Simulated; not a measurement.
# Hf2Si2Se2, PBE: a self-consistent calculation at fixed positions

Program: an electronic-structure code (development build), plane waves with its own PAW datasets. The cell is disordered. It was generated, and needn't be a real material.

## Input

Lengths are in Å, energies in eV and positions fractional. Keys for the starting density, mixing and convergence are left out.

```yaml
crystal:
  lattice:
    - [5.271284, -0.253168, -0.241706]
    - [-0.689101, 4.706493, 0.815798]
    - [-0.257603, 0.003458, 4.751209]
  atoms:
    - { symbol: Hf, position: [0.459092, 0.227745, 0.417644] }
    - { symbol: Hf, position: [0.813839, 0.760751, 0.713832] }
    - { symbol: Si, position: [0.985079, 0.473144, 0.339381] }
    - { symbol: Si, position: [0.30508, 0.722891, 0.767393] }
    - { symbol: Se, position: [0.572044, 0.79442, 0.181226] }
    - { symbol: Se, position: [0.172914, 0.217581, 0.884881] }
kpoints:
  mp_grid: { grid: [4, 4, 4], shift: [0.5, 0.0, 0.5] }
magnetization:
  spin_polarized: false
scf:
  occupations: { method: fermi_dirac }
  lower_state_search: "off"
hamiltonian:
  pseudopotentials: { kind: paw }
  xc: pbe
basis:
  ecutwfc: 420
```

## Result

- Free energy: -43652.8788 eV per cell, -7275.4798 eV per atom (its zero depends on the PAW datasets)
- Energy extrapolated to zero smearing: -43652.8117 eV per cell
- Valence electrons: 92
- k-points at the start of the run: 32
- Spin: not polarised

Electrons near each atom are the smooth valence density's integral over a sphere (radii in Å: Hf 1.40, Si 1.40, Se 1.40). The spheres may overlap, only waves up to 11 Å⁻¹ are summed, and the values aren't ionic charges.

| Atom | Electrons |
|---|---|
| Hf 1 | 23.98 |
| Hf 2 | 24.04 |
| Si 3 | 3.16 |
| Si 4 | 3.67 |
| Se 5 | 15.35 |
| Se 6 | 15.19 |

Long-wave Fourier components of the smooth valence density, as its integral over the cell times exp(-iG·r), in electrons:

| h k l | d, Å | Re | Im |
|---|---|---|---|
| 1 0 0 | 5.168 | -17.1 | 6.47 |
| 0 0 1 | 4.672 | -9.01 | 7.40 |
| 0 1 0 | 4.670 | 8.10 | 1.87 |
| 1 -1 0 | 3.831 | 31.7 | -9.56 |
| 0 1 1 | 3.607 | -10.3 | 8.24 |
| 1 0 -1 | 3.588 | 19.5 | -33.9 |
| 1 0 1 | 3.355 | 6.74 | 21.8 |
| 1 -1 -1 | 3.269 | -0.53 | 3.10 |
| 1 1 0 | 3.187 | -39.3 | 8.65 |
| 0 1 -1 | 3.064 | 11.5 | 8.26 |
| 1 -1 1 | 2.728 | 7.55 | 40.4 |
| 1 1 1 | 2.721 | -1.90 | -31.2 |
| 2 0 0 | 2.584 | 3.33 | 3.54 |
| 1 1 -1 | 2.552 | 2.61 | -12.8 |

This state isn't known to be the ground state.
